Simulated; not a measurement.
# Se2NaCr, PBE: a self-consistent calculation at fixed positions

Program: an electronic-structure code (development build), plane waves with its own PAW datasets. The cell is a known structure type with other elements put in, then strained and with its atoms displaced. It was generated, and needn't be a real material.

## Input

Lengths are in Å, energies in eV and positions fractional. Keys for the starting density, mixing and convergence are left out.

```yaml
crystal:
  lattice:
    - [3.692324, -0.07489, -0.044412]
    - [-1.911019, 3.190629, 0.05618]
    - [-1.95032, 1.161415, 6.937152]
  atoms:
    - { symbol: Se, position: [0.332878, 0.753026, 0.784062] }
    - { symbol: Se, position: [0.907667, 0.337996, 0.212597] }
    - { symbol: Na, position: [0.474503, 0.450245, 0.466552] }
    - { symbol: Cr, position: [0.029211, 0.002914, 0.03518] }
kpoints:
  mp_grid: { grid: [6, 6, 3], shift: [0.0, 0.0, 0.5] }
magnetization:
  spin_polarized: false
scf:
  occupations: { method: fermi_dirac }
  lower_state_search: "off"
hamiltonian:
  pseudopotentials: { kind: paw }
  xc: pbe
basis:
  ecutwfc: 420
```

## Result

- Free energy: -15803.0110 eV per cell, -3950.7528 eV per atom (its zero depends on the PAW datasets)
- Energy extrapolated to zero smearing: -15802.9171 eV per cell
- Valence electrons: 55
- k-points at the start of the run: 56
- Spin: not polarised

Electrons near each atom are the smooth valence density's integral over a sphere (radii in Å: Se 1.40, Na 1.40, Cr 1.40). The spheres may overlap, only waves up to 11 Å⁻¹ are summed, and the values aren't ionic charges.

| Atom | Electrons |
|---|---|
| Se 1 | 14.96 |
| Se 2 | 15.35 |
| Na 3 | 8.50 |
| Cr 4 | 13.36 |

Long-wave Fourier components of the smooth valence density, as the integral over the cell of the density times exp(-iG·r), in electrons:

| h k l | d, Å | Re | Im |
|---|---|---|---|
| 0 0 1 | 6.901 | 11.0 | -4.43 |
| 0 0 2 | 3.450 | -5.85 | -1.95 |
| 1 -1 -1 | 3.218 | -0.51 | 4.97 |
| 0 1 0 | 3.105 | -2.49 | -0.62 |
| 1 0 0 | 3.090 | 6.57 | -6.34 |
| 1 -1 0 | 3.066 | -3.71 | 7.47 |
| 0 1 1 | 3.032 | -6.18 | 7.10 |
| 1 0 -1 | 3.003 | 1.95 | 13.7 |
| 1 -1 -2 | 2.786 | 30.6 | -9.93 |
| 0 1 -1 | 2.667 | 31.6 | -2.76 |
| 1 0 1 | 2.667 | 28.5 | -14.7 |
| 0 1 2 | 2.533 | -0.49 | -6.88 |
| 1 -1 1 | 2.515 | -2.82 | -1.26 |
| 1 0 -2 | 2.508 | -6.63 | 12.2 |

This state isn't known to be the ground state. Spin polarisation was switched off, and a magnetic state may lie much lower.
